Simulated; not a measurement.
# ScGe2, PBE: a self-consistent calculation at fixed positions

Program: an electronic-structure code (development build), plane waves with its own PAW datasets. The cell is a known structure type with other elements put in, then strained and with its atoms displaced. It was generated, and needn't be a real material.

## Input

Lengths are in Å, energies in eV and positions fractional. Keys for the starting density, mixing and convergence are left out.

```yaml
crystal:
  lattice:
    - [3.674956, -0.011497, 0.001025]
    - [-1.847435, 3.169554, -0.003291]
    - [0.001085, -0.003398, 3.892834]
  atoms:
    - { symbol: Sc, position: [0.986413, 0.006644, 0.007388] }
    - { symbol: Ge, position: [0.348682, 0.640079, 0.499652] }
    - { symbol: Ge, position: [0.629987, 0.27164, 0.506434] }
kpoints:
  mp_grid: { grid: [6, 6, 5], shift: [0.5, 0.0, 0.5] }
magnetization:
  spin_polarized: false
scf:
  occupations: { method: fermi_dirac }
  lower_state_search: "off"
hamiltonian:
  pseudopotentials: { kind: paw }
  xc: pbe
basis:
  ecutwfc: 420
```

## Result

- Free energy: -10723.4982 eV per cell, -3574.4994 eV per atom (its zero depends on the PAW datasets)
- Energy extrapolated to zero smearing: -10723.4693 eV per cell
- Valence electrons: 39
- k-points at the start of the run: 90
- Spin: not polarised

Electrons near each atom are the smooth valence density's integral over a sphere (radii in Å: Sc 1.40, Ge 1.40). The spheres may overlap, only waves up to 11 Å⁻¹ are summed, and the values aren't ionic charges.

| Atom | Electrons |
|---|---|
| Sc 1 | 9.78 |
| Ge 2 | 14.16 |
| Ge 3 | 14.16 |

Long-wave Fourier components of the smooth valence density, as its integral over the cell times exp(-iG·r), in electrons:

| h k l | d, Å | Re | Im |
|---|---|---|---|
| 0 0 1 | 3.893 | -14.3 | 0.06 |
| 1 -1 0 | 3.187 | -2.27 | 2.79 |
| 1 0 0 | 3.169 | -6.05 | -0.28 |
| 0 1 0 | 3.164 | -1.08 | -2.51 |
| 1 -1 1 | 2.467 | 13.1 | -1.41 |
| 1 -1 -1 | 2.464 | 12.5 | -0.50 |
| 1 0 -1 | 2.458 | 16.3 | 1.65 |
| 0 1 -1 | 2.457 | 11.5 | 1.92 |
| 1 0 1 | 2.457 | 15.8 | 0.71 |
| 0 1 1 | 2.453 | 12.1 | 1.36 |
| 0 0 2 | 1.946 | 18.1 | -0.90 |
| 2 -1 0 | 1.837 | 16.6 | -1.13 |
| 1 -2 0 | 1.834 | 15.5 | -5.71 |
| 1 1 0 | 1.824 | 15.8 | 4.53 |

This state isn't known to be the ground state.
